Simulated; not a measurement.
# HgBSc3, a composed functional: a self-consistent calculation at fixed positions

Program: an electronic-structure code (development build), plane waves with its own PAW datasets. The cell is a known structure type with other elements put in, at an estimated volume. It was generated, and needn't be a real material.

## Input

Lengths are in Å, energies in eV and positions fractional. Keys for the starting density, mixing and convergence are left out.

```yaml
crystal:
  lattice:
    - [4.567939, 0.0, 0.0]
    - [0.0, 4.567939, 0.0]
    - [0.0, 0.0, 4.567939]
  atoms:
    - { symbol: Hg, position: [0.0, 0.0, 0.0] }
    - { symbol: B, position: [0.5, 0.5, 0.5] }
    - { symbol: Sc, position: [0.0, 0.5, 0.5] }
    - { symbol: Sc, position: [0.5, 0.0, 0.5] }
    - { symbol: Sc, position: [0.5, 0.5, 0.0] }
kpoints:
  mp_grid: { grid: [4, 4, 4], shift: [0.0, 0.0, 0.0] }
magnetization:
  spin_polarized: false
scf:
  occupations: { method: cold, width: 0.0505 }
  lower_state_search: "off"
hamiltonian:
  pseudopotentials: { kind: paw }
  xc: { exchange: { b88: 0.87, rpw86: 0.13 }, correlation: pbe }
basis:
  ecutwfc: 420
```

## Result

- Free energy: -20447.1840 eV per cell, -4089.4368 eV per atom (its zero depends on the PAW datasets)
- Energy extrapolated to zero smearing: -20447.1855 eV per cell
- Valence electrons: 56
- k-points at the start of the run: 10
- Spin: not polarised

Electrons near each atom are the smooth valence density's integral over a sphere (radii in Å: Hg 1.40, B 1.15, Sc 1.40). The spheres may overlap, only waves up to 11 Å⁻¹ are summed, and the values aren't ionic charges.

| Atom | Electrons |
|---|---|
| Hg 1 | 18.65 |
| B 2 | 3.05 |
| Sc 3 | 9.64 |
| Sc 4 | 9.64 |
| Sc 5 | 9.64 |

Long-wave Fourier components of the smooth valence density, as its integral over the cell times exp(-iG·r), in electrons:

| h k l | d, Å | Re | Im |
|---|---|---|---|
| 0 0 1 | 4.568 | 5.44 | 0.00 |
| 0 1 0 | 4.568 | 5.44 | 0.00 |
| 1 0 0 | 4.568 | 5.44 | 0.00 |
| 0 1 1 | 3.230 | 8.33 | 0.00 |
| 0 1 -1 | 3.230 | 8.33 | 0.00 |
| 1 0 1 | 3.230 | 8.33 | 0.00 |
| 1 0 -1 | 3.230 | 8.33 | 0.00 |
| 1 1 0 | 3.230 | 8.33 | 0.00 |
| 1 -1 0 | 3.230 | 8.33 | 0.00 |
| 1 1 1 | 2.637 | 26.6 | 0.00 |
| 1 1 -1 | 2.637 | 26.6 | 0.00 |
| 1 -1 1 | 2.637 | 26.6 | 0.00 |
| 1 -1 -1 | 2.637 | 26.6 | 0.00 |
| 0 0 2 | 2.284 | 24.6 | 0.00 |

This state isn't known to be the ground state.
